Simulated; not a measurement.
# C2Cl2O4Pb2, a composed functional: a self-consistent calculation at fixed positions

Program: an electronic-structure code (development build), plane waves with its own PAW datasets. The cell is strained, with displaced atoms. It was generated, and needn't be a real material.

## Input

Lengths are in Å, energies in eV and positions fractional. Keys for the starting density, mixing and convergence are left out.

```yaml
crystal:
  lattice:
    - [3.034241, 3.014999, 0.008665]
    - [2.993414, -2.973688, -0.017166]
    - [0.885052, -0.035301, -9.669154]
  atoms:
    - { symbol: C, position: [0.644958, 0.361508, 0.497097] }
    - { symbol: C, position: [0.376057, 0.63273, 0.499347] }
    - { symbol: Cl, position: [0.25754, 0.296686, 0.874062] }
    - { symbol: Cl, position: [0.740198, 0.727708, 0.122786] }
    - { symbol: O, position: [0.772358, 0.321136, 0.605953] }
    - { symbol: O, position: [0.672528, 0.217191, 0.388575] }
    - { symbol: O, position: [0.204554, 0.669499, 0.38706] }
    - { symbol: O, position: [0.334213, 0.791358, 0.608681] }
    - { symbol: Pb, position: [0.763456, 0.791172, 0.770989] }
    - { symbol: Pb, position: [0.254226, 0.21837, 0.217292] }
kpoints:
  mp_grid: { grid: [4, 4, 2], shift: [0.0, 0.0, 0.0] }
magnetization:
  spin_polarized: false
scf:
  occupations: { method: fermi_dirac }
  lower_state_search: "off"
hamiltonian:
  pseudopotentials: { kind: paw }
  xc: { exchange: { slater: 0.86, pbe: 0.14 }, correlation: vwn5 }
basis:
  ecutwfc: 420
```

## Result

- Free energy: -28145.7180 eV per cell, -2814.5718 eV per atom (its zero depends on the PAW datasets)
- Energy extrapolated to zero smearing: -28145.7180 eV per cell
- Valence electrons: 74
- k-points at the start of the run: 20
- Spin: not polarised

Electrons near each atom are the smooth valence density's integral over a sphere (radii in Å: C 1.06, Cl 1.28, O 0.95, Pb 1.40). The spheres may overlap, only waves up to 11 Å⁻¹ are summed, and the values aren't ionic charges.

| Atom | Electrons |
|---|---|
| C 1 | 5.69 |
| C 2 | 5.00 |
| Cl 3 | 6.14 |
| Cl 4 | 6.14 |
| O 5 | 5.99 |
| O 6 | 5.93 |
| O 7 | 5.77 |
| O 8 | 5.85 |
| Pb 9 | 11.71 |
| Pb 10 | 11.71 |

Long-wave Fourier components of the smooth valence density, as its integral over the cell times exp(-iG·r), in electrons:

| h k l | d, Å | Re | Im |
|---|---|---|---|
| 0 0 1 | 9.668 | -11.8 | -0.13 |
| 0 0 2 | 4.834 | -9.47 | -1.15 |
| 1 0 0 | 4.270 | -6.55 | 0.48 |
| 0 1 0 | 4.209 | -3.79 | -0.24 |
| 1 0 1 | 3.995 | -6.81 | -0.63 |
| 0 1 1 | 3.963 | -7.34 | 0.28 |
| 1 0 -1 | 3.822 | 17.2 | -1.64 |
| 0 1 -1 | 3.762 | 15.9 | -0.66 |
| 1 0 2 | 3.299 | -0.60 | 1.39 |
| 0 1 2 | 3.292 | -3.57 | -1.70 |
| 0 0 3 | 3.223 | -8.53 | -0.78 |
| 1 0 -2 | 3.109 | -6.86 | -0.75 |
| 0 1 -2 | 3.068 | -9.34 | 0.77 |
| 1 1 0 | 3.001 | -3.44 | 1.88 |

This state isn't known to be the ground state.
